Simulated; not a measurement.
# Ga4YTi2, a composed functional: a self-consistent calculation at fixed positions

Program: an electronic-structure code (development build), plane waves with its own PAW datasets. The cell is a crystal's, with a point defect. It was generated, and needn't be a real material.

## Input

Lengths are in Å, energies in eV and positions fractional. Keys for the starting density, mixing and convergence are left out.

```yaml
crystal:
  lattice:
    - [-3.448158, 3.375848, 2.82542]
    - [3.332004, -3.508561, 2.845688]
    - [3.497516, 3.55792, -2.987852]
  atoms:
    - { symbol: Ga, position: [0.001073, 0.998151, 0.989161] }
    - { symbol: Ga, position: [0.292279, 0.285359, 0.603647] }
    - { symbol: Ga, position: [0.30609, 0.709223, 0.999032] }
    - { symbol: "Y", position: [0.699189, 0.710617, 0.412444] }
    - { symbol: Ga, position: [0.680051, 0.290981, 0.000762] }
    - { symbol: Ti, position: [0.769745, 0.259804, 0.513329] }
    - { symbol: Ti, position: [0.246722, 0.736501, 0.507015] }
kpoints:
  mp_grid: { grid: [3, 3, 2], shift: [0, 0, 0] }
magnetization:
  spin_polarized: false
scf:
  occupations: { method: fermi_dirac }
hamiltonian:
  pseudopotentials: { kind: paw }
  xc:
    exchange: pbe
    correlation: pbe
    exx: { coeff: 0.202, omega: 0.151 }
basis:
  ecutwfc: 420
```

## Result

The hybrid ran on the mesh above. Its free energy and density were then corrected to a 4×4×4 mesh, by adding the change that a PBE run showed between the two meshes.

- Free energy: -23981.7659 eV per cell, -3425.9666 eV per atom (its zero depends on the PAW datasets)
- Valence electrons: 87
- k-points at the start of the run: 10
- Spin: not polarised

Electrons near each atom are the smooth valence density's integral over a sphere (radii in Å: Ga 1.40, Y 1.40, Ti 1.40). The spheres may overlap, only waves up to 11 Å⁻¹ are summed, and the values aren't ionic charges.

| Atom | Electrons |
|---|---|
| Ga 1 | 11.71 |
| Ga 2 | 12.10 |
| Ga 3 | 12.04 |
| Y 4 | 9.18 |
| Ga 5 | 12.03 |
| Ti 6 | 10.87 |
| Ti 7 | 10.84 |

Long-wave Fourier components of the smooth valence density, as its integral over the cell times exp(-iG·r), in electrons:

| h k l | d, Å | Re | Im |
|---|---|---|---|
| 0 0 1 | 4.894 | -1.79 | 4.60 |
| 1 -1 0 | 4.831 | -6.84 | 0.33 |
| 0 1 -1 | 4.488 | -0.37 | 2.08 |
| 1 0 -1 | 4.448 | -4.49 | 1.47 |
| 1 0 0 | 4.288 | -1.32 | -3.79 |
| 0 1 0 | 4.273 | -0.24 | -3.13 |
| 1 -1 1 | 3.464 | -2.38 | 0.46 |
| 1 -1 -1 | 3.412 | -3.10 | -4.27 |
| 1 1 -1 | 2.831 | 26.2 | 1.38 |
| 0 1 -2 | 2.794 | 15.3 | -2.15 |
| 1 0 -2 | 2.771 | 13.1 | -2.56 |
| 1 -2 1 | 2.727 | 15.9 | -2.38 |
| 2 -1 -1 | 2.700 | 20.5 | 4.08 |
| 2 -1 0 | 2.675 | 18.0 | -2.81 |

This state isn't known to be the ground state.
